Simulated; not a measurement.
# Cu6S4Li4, a composed functional: a self-consistent calculation at fixed positions

Program: an electronic-structure code (development build), plane waves with its own PAW datasets. The cell is a known structure type with other elements put in, then strained and with its atoms displaced. It was generated, and needn't be a real material.

## Input

Lengths are in Å, energies in eV and positions fractional. Keys for the starting density, mixing and convergence are left out.

```yaml
crystal:
  lattice:
    - [-3.863379, 3.938637, 3.926647]
    - [3.825591, -3.85156, 3.801782]
    - [3.845456, 3.833638, -3.83957]
  atoms:
    - { symbol: Cu, position: [0.246951, 0.556486, 0.297293] }
    - { symbol: Cu, position: [0.771937, 0.956575, 0.190192] }
    - { symbol: Cu, position: [0.305567, 0.26717, 0.573959] }
    - { symbol: Cu, position: [0.173538, 0.74294, 0.906487] }
    - { symbol: Cu, position: [0.556153, 0.296508, 0.265115] }
    - { symbol: Cu, position: [0.933424, 0.200031, 0.746535] }
    - { symbol: S, position: [0.561532, 0.524475, 0.569481] }
    - { symbol: S, position: [0.510978, 0.008706, 0.966683] }
    - { symbol: S, position: [0.937737, 0.495514, 0.999255] }
    - { symbol: S, position: [0.996227, 0.97506, 0.508322] }
    - { symbol: Li, position: [0.015565, 0.043995, 0.046761] }
    - { symbol: Li, position: [0.502633, 0.989126, 0.456431] }
    - { symbol: Li, position: [0.49141, 0.518313, 0.013229] }
    - { symbol: Li, position: [0.986108, 0.49213, 0.506779] }
kpoints:
  mp_grid: { grid: [3, 4, 4], shift: [0.0, 0.0, 0.5] }
magnetization:
  spin_polarized: false
scf:
  occupations: { method: fermi_dirac }
  lower_state_search: "off"
hamiltonian:
  pseudopotentials: { kind: paw }
  xc: { exchange: { slater: 0.41, rpw86: 0.59 }, correlation: lda }
basis:
  ecutwfc: 420
```

## Result

- Free energy: -44247.0564 eV per cell, -3160.5040 eV per atom (its zero depends on the PAW datasets)
- Energy extrapolated to zero smearing: -44246.9906 eV per cell
- Valence electrons: 150
- k-points at the start of the run: 24
- Spin: not polarised

Electrons near each atom are the smooth valence density's integral over a sphere (radii in Å: Cu 1.40, S 1.32, Li 1.40). The spheres may overlap, only waves up to 11 Å⁻¹ are summed, and the values aren't ionic charges.

| Atom | Electrons |
|---|---|
| Cu 1 | 18.63 |
| Cu 2 | 19.01 |
| Cu 3 | 19.10 |
| Cu 4 | 18.69 |
| Cu 5 | 19.07 |
| Cu 6 | 19.03 |
| S 7 | 5.70 |
| S 8 | 5.64 |
| S 9 | 5.54 |
| S 10 | 5.75 |
| Li 11 | 2.77 |
| Li 12 | 2.62 |
| Li 13 | 2.62 |
| Li 14 | 2.75 |

Long-wave Fourier components of the smooth valence density, as its integral over the cell times exp(-iG·r), in electrons:

| h k l | d, Å | Re | Im |
|---|---|---|---|
| 1 0 0 | 5.542 | 4.40 | -14.9 |
| 1 -1 0 | 5.471 | -1.09 | 18.1 |
| 1 0 -1 | 5.470 | -0.49 | -16.8 |
| 0 0 1 | 5.447 | -1.48 | -13.4 |
| 0 1 -1 | 5.419 | 3.92 | 22.4 |
| 0 1 0 | 5.417 | -1.93 | -21.5 |
| 1 -1 1 | 3.885 | -25.6 | -0.90 |
| 1 1 -1 | 3.863 | -31.2 | 0.55 |
| 1 -1 -1 | 3.835 | -29.7 | 2.13 |
| 2 -1 0 | 3.197 | -19.3 | 35.4 |
| 2 0 -1 | 3.190 | 15.2 | -30.5 |
| 1 0 1 | 3.176 | 22.9 | 36.0 |
| 2 -1 -1 | 3.169 | -24.7 | 41.3 |
| 1 1 0 | 3.164 | 21.1 | 40.9 |

This state isn't known to be the ground state.
